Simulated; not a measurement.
# Cr2C2Cl2, HSE06: a self-consistent calculation at fixed positions

Program: an electronic-structure code (development build), plane waves with its own PAW datasets. The cell is a known structure type with other elements put in, at an estimated volume. It was generated, and needn't be a real material.

## Input

Lengths are in Å, energies in eV and positions fractional. Keys for the starting density, mixing and convergence are left out.

```yaml
crystal:
  lattice:
    - [3.76513043, 0.0, 0.0]
    - [0.0, 7.98207712, 0.0]
    - [0.0, 0.0, 3.31331518]
  atoms:
    - { symbol: Cr, position: [0.0, 0.097, 0.5], spin: 3.0 }
    - { symbol: Cr, position: [0.5, 0.903, 0.0], spin: 3.0 }
    - { symbol: C, position: [0.0, 0.917, 0.0] }
    - { symbol: C, position: [0.5, 0.083, 0.5] }
    - { symbol: Cl, position: [0.0, 0.305, 0.0] }
    - { symbol: Cl, position: [0.5, 0.695, 0.5] }
kpoints:
  mp_grid: { grid: [5, 3, 5], shift: [0, 0, 0] }
magnetization:
  spin_polarized: true
scf:
  occupations: { method: fermi_dirac, width: 0.1158 }
hamiltonian:
  pseudopotentials: { kind: paw }
  xc: hse06
basis:
  ecutwfc: 420
```

## Result

- Free energy: -9413.7661 eV per cell, -1568.9610 eV per atom (its zero depends on the PAW datasets)
- Energy extrapolated to zero smearing: -9413.7548 eV per cell
- Valence electrons: 50
- k-points at the start of the run: 18
- Spin: collinear
- Total spin moment of the cell: about 2.1 μB

Electrons near each atom are the smooth valence density's integral over a sphere (radii in Å: Cr 1.40, C 1.06, Cl 1.28). The spheres may overlap, only waves up to 11 Å⁻¹ are summed, and the values aren't ionic charges. The spin moments are the program's own, from other spheres that don't overlap.

| Atom | Electrons | Spin moment, μB |
|---|---|---|
| Cr 1 | 14.09 | 1.72 |
| Cr 2 | 14.09 | 1.72 |
| C 3 | 3.79 | -0.64 |
| C 4 | 3.79 | -0.64 |
| Cl 5 | 6.26 | -0.09 |
| Cl 6 | 6.26 | -0.09 |

Long-wave Fourier components of the smooth valence density, as its integral over the cell times exp(-iG·r), in electrons:

| h k l | d, Å | Re | Im |
|---|---|---|---|
| 0 1 0 | 7.982 | 23.4 | 0.00 |
| 0 2 0 | 3.991 | 3.18 | 0.00 |
| 1 1 0 | 3.405 | 0.00 | -16.4 |
| 1 -1 0 | 3.405 | 0.00 | 16.4 |
| 0 1 1 | 3.060 | 0.00 | 6.29 |
| 0 1 -1 | 3.060 | 0.00 | 6.29 |
| 1 2 0 | 2.739 | 0.00 | -9.00 |
| 1 -2 0 | 2.739 | 0.00 | 9.00 |
| 0 3 0 | 2.661 | 0.71 | 0.00 |
| 0 2 1 | 2.549 | 0.00 | 22.2 |
| 0 2 -1 | 2.549 | 0.00 | 22.2 |
| 1 0 1 | 2.487 | -7.50 | 0.00 |
| 1 0 -1 | 2.487 | -7.50 | 0.00 |
| 1 1 1 | 2.375 | -11.3 | 0.00 |

This state isn't known to be the ground state.
